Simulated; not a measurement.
# BaF6Cr, PBE with spin-orbit coupling: a self-consistent calculation at fixed positions

Program: an electronic-structure code (development build), plane waves with its own PAW datasets. The cell is strained, with displaced atoms. It was generated, and needn't be a real material.

## Input

Lengths are in Å, energies in eV and positions fractional. Keys for the starting density, mixing and convergence are left out.

```yaml
crystal:
  lattice:
    - [3.654863, 2.100401, 2.370687]
    - [-3.582004, 2.09143, 2.26645]
    - [0.028661, -4.341619, 2.451759]
  atoms:
    - { symbol: Ba, position: [0.510869, 0.495652, 0.534033] }
    - { symbol: F, position: [0.2488, 0.839316, 0.282824] }
    - { symbol: F, position: [0.266977, 0.267431, 0.933964] }
    - { symbol: F, position: [0.875983, 0.271569, 0.261822] }
    - { symbol: F, position: [0.762372, 0.108098, 0.761979] }
    - { symbol: F, position: [0.068584, 0.743097, 0.737534] }
    - { symbol: F, position: [0.761117, 0.738132, 0.113052] }
    - { symbol: Cr, position: [0.018518, 0.995209, 0.993965], spin: 3, spin_axis: [0.04949, -0.89068, -0.45193] }
kpoints:
  mp_grid: { grid: [4, 4, 4], shift: [0.5, 0.0, 0.5] }
magnetization:
  noncollinear: true
  spin_orbit: true
scf:
  occupations: { method: fermi_dirac }
hamiltonian:
  pseudopotentials: { kind: paw_fr }
  xc: pbe
basis:
  ecutwfc: 420
```

## Result

- Free energy: -14189.1527 eV per cell, -1773.6441 eV per atom (its zero depends on the PAW datasets)
- Energy extrapolated to zero smearing: -14189.0879 eV per cell
- Valence electrons: 66
- k-points at the start of the run: 64
- Spin: spinor wavefunctions
- Total spin moment of the cell: about (0.2, -1.4, -1.4) μB

Electrons near each atom are the smooth valence density's integral over a sphere (radii in Å: Ba 1.40, F 0.96, Cr 1.40). The spheres may overlap, only waves up to 11 Å⁻¹ are summed, and the values aren't ionic charges. The spin moments are the program's own, under a smooth weight round each atom that overlaps its neighbours', so an atom can show some of a neighbour's spin and they needn't add up to the total.

| Atom | Electrons | Spin moment (x, y, z), μB |
|---|---|---|
| Ba 1 | 7.33 | 0.00, 0.00, 0.00 |
| F 2 | 6.69 | 0.01, -0.06, -0.06 |
| F 3 | 6.76 | 0.02, -0.15, -0.15 |
| F 4 | 6.69 | 0.01, -0.05, -0.05 |
| F 5 | 6.75 | 0.02, -0.14, -0.14 |
| F 6 | 6.79 | 0.03, -0.17, -0.18 |
| F 7 | 6.71 | 0.01, -0.09, -0.09 |
| Cr 8 | 15.69 | 0.17, -1.21, -1.24 |

Long-wave Fourier components of the smooth valence density, as its integral over the cell times exp(-iG·r), in electrons:

| h k l | d, Å | Re | Im |
|---|---|---|---|
| 0 0 1 | 4.864 | 14.3 | 0.09 |
| 1 0 0 | 4.724 | 15.8 | 1.02 |
| 0 1 0 | 4.603 | 11.3 | 1.64 |
| 1 0 -1 | 3.695 | 12.6 | -1.22 |
| 0 1 -1 | 3.684 | 10.4 | -3.28 |
| 1 -1 0 | 3.617 | 10.5 | -2.66 |
| 1 0 1 | 3.148 | 13.1 | -0.18 |
| 0 1 1 | 3.083 | 14.7 | -0.17 |
| 1 1 0 | 3.049 | 15.8 | 1.98 |
| 1 -1 1 | 2.927 | 16.2 | 2.52 |
| 1 1 -1 | 2.884 | 12.1 | 0.79 |
| 1 -1 -1 | 2.879 | 15.4 | -3.55 |
| 0 0 2 | 2.432 | -4.82 | 1.15 |
| 2 0 0 | 2.362 | -5.95 | 1.40 |

This state isn't known to be the ground state.
